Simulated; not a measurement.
# Ge4Fe6Li, a composed functional +U: a self-consistent calculation at fixed positions

Program: an electronic-structure code (development build), plane waves with its own PAW datasets. The cell is a slab in vacuum. It was generated, and needn't be a real material.

## Input

Lengths are in Å, energies in eV and positions fractional. Keys for the starting density, mixing and convergence are left out.

```yaml
crystal:
  lattice:
    - [7.064368, 0.0, 0.0]
    - [1.713271, -4.691622, 0.0]
    - [0.0, 0.0, 16.464868]
  atoms:
    - { symbol: Ge, position: [0.523859, 0.449832, 0.068851] }
    - { symbol: Ge, position: [0.589685, 0.93554, 0.165366] }
    - { symbol: Ge, position: [0.885805, 0.15608, 0.016293] }
    - { symbol: Ge, position: [0.227043, 0.233423, 0.209131] }
    - { symbol: Fe, position: [0.240194, 0.561951, 0.087757] }
    - { symbol: Fe, position: [0.887004, 0.827563, 0.137673] }
    - { symbol: Li, position: [0.647471, 0.395269, 0.241903] }
    - { symbol: Fe, position: [0.893786, 0.343262, 0.145775] }
    - { symbol: Fe, position: [0.304461, 0.738435, 0.213057] }
    - { symbol: Fe, position: [0.225504, 0.05648, 0.086387] }
    - { symbol: Fe, position: [0.810415, 0.639259, 0.011595] }
kpoints:
  mp_grid: { grid: [3, 4, 1], shift: [0.5, 0.0, 0.0] }
magnetization:
  spin_polarized: false
scf:
  occupations: { method: fermi_dirac }
  lower_state_search: "off"
hamiltonian:
  pseudopotentials: { kind: paw }
  xc:
    exchange: { pbe: { weight: 1.0, kappa: 1.245, mu: 0.2095 } }
    correlation: pbe
  hubbard:
    projectors: all-electron-ortho-atomic
    sites: [{ species: Fe, l: d, u_eff: 1.22 }]
basis:
  ecutwfc: 420
```

## Result

- Free energy: -44241.0959 eV per cell, -4021.9178 eV per atom (its zero depends on the PAW datasets)
- Energy extrapolated to zero smearing: -44240.7198 eV per cell
- Valence electrons: 155
- k-points at the start of the run: 7
- Spin: not polarised

Electrons near each atom are the smooth valence density's integral over a sphere (radii in Å: Ge 1.40, Fe 1.40, Li 1.40). The spheres may overlap, only waves up to 11 Å⁻¹ are summed, and the values aren't ionic charges.

| Atom | Electrons |
|---|---|
| Ge 1 | 13.49 |
| Ge 2 | 13.23 |
| Ge 3 | 13.11 |
| Ge 4 | 13.22 |
| Fe 5 | 16.27 |
| Fe 6 | 16.04 |
| Li 7 | 2.72 |
| Fe 8 | 15.82 |
| Fe 9 | 15.58 |
| Fe 10 | 15.81 |
| Fe 11 | 15.47 |

Eigenvalues of the Hubbard occupation matrices (for one spin):

- Fe 5 3d: 0.64 0.68 0.71 0.74 0.79
- Fe 6 3d: 0.64 0.67 0.70 0.75 0.78
- Fe 8 3d: 0.58 0.64 0.72 0.75 0.85
- Fe 9 3d: 0.61 0.63 0.71 0.75 0.84
- Fe 10 3d: 0.58 0.66 0.72 0.76 0.79
- Fe 11 3d: 0.60 0.64 0.71 0.73 0.83

Long-wave Fourier components of the smooth valence density, as its integral over the cell times exp(-iG·r), in electrons:

| h k l | d, Å | Re | Im |
|---|---|---|---|
| 0 0 1 | 16.465 | 103 | -92.8 |
| 0 0 2 | 8.232 | 9.89 | -96.8 |
| 1 0 0 | 6.636 | 13.2 | -4.40 |
| 1 0 1 | 6.155 | -1.43 | 5.80 |
| 1 0 -1 | 6.155 | 30.0 | 9.23 |
| 0 0 3 | 5.488 | -29.1 | -38.3 |
| 1 0 2 | 5.166 | 3.91 | 15.4 |
| 1 0 -2 | 5.166 | 20.6 | 29.7 |
| 0 1 0 | 4.692 | -5.23 | 3.50 |
| 1 1 0 | 4.657 | 2.06 | -11.4 |
| 0 1 1 | 4.512 | -3.86 | -0.73 |
| 0 1 -1 | 4.512 | -10.6 | 3.09 |
| 1 1 1 | 4.481 | -2.55 | -4.78 |
| 1 1 -1 | 4.481 | 9.28 | -7.71 |

This state isn't known to be the ground state.
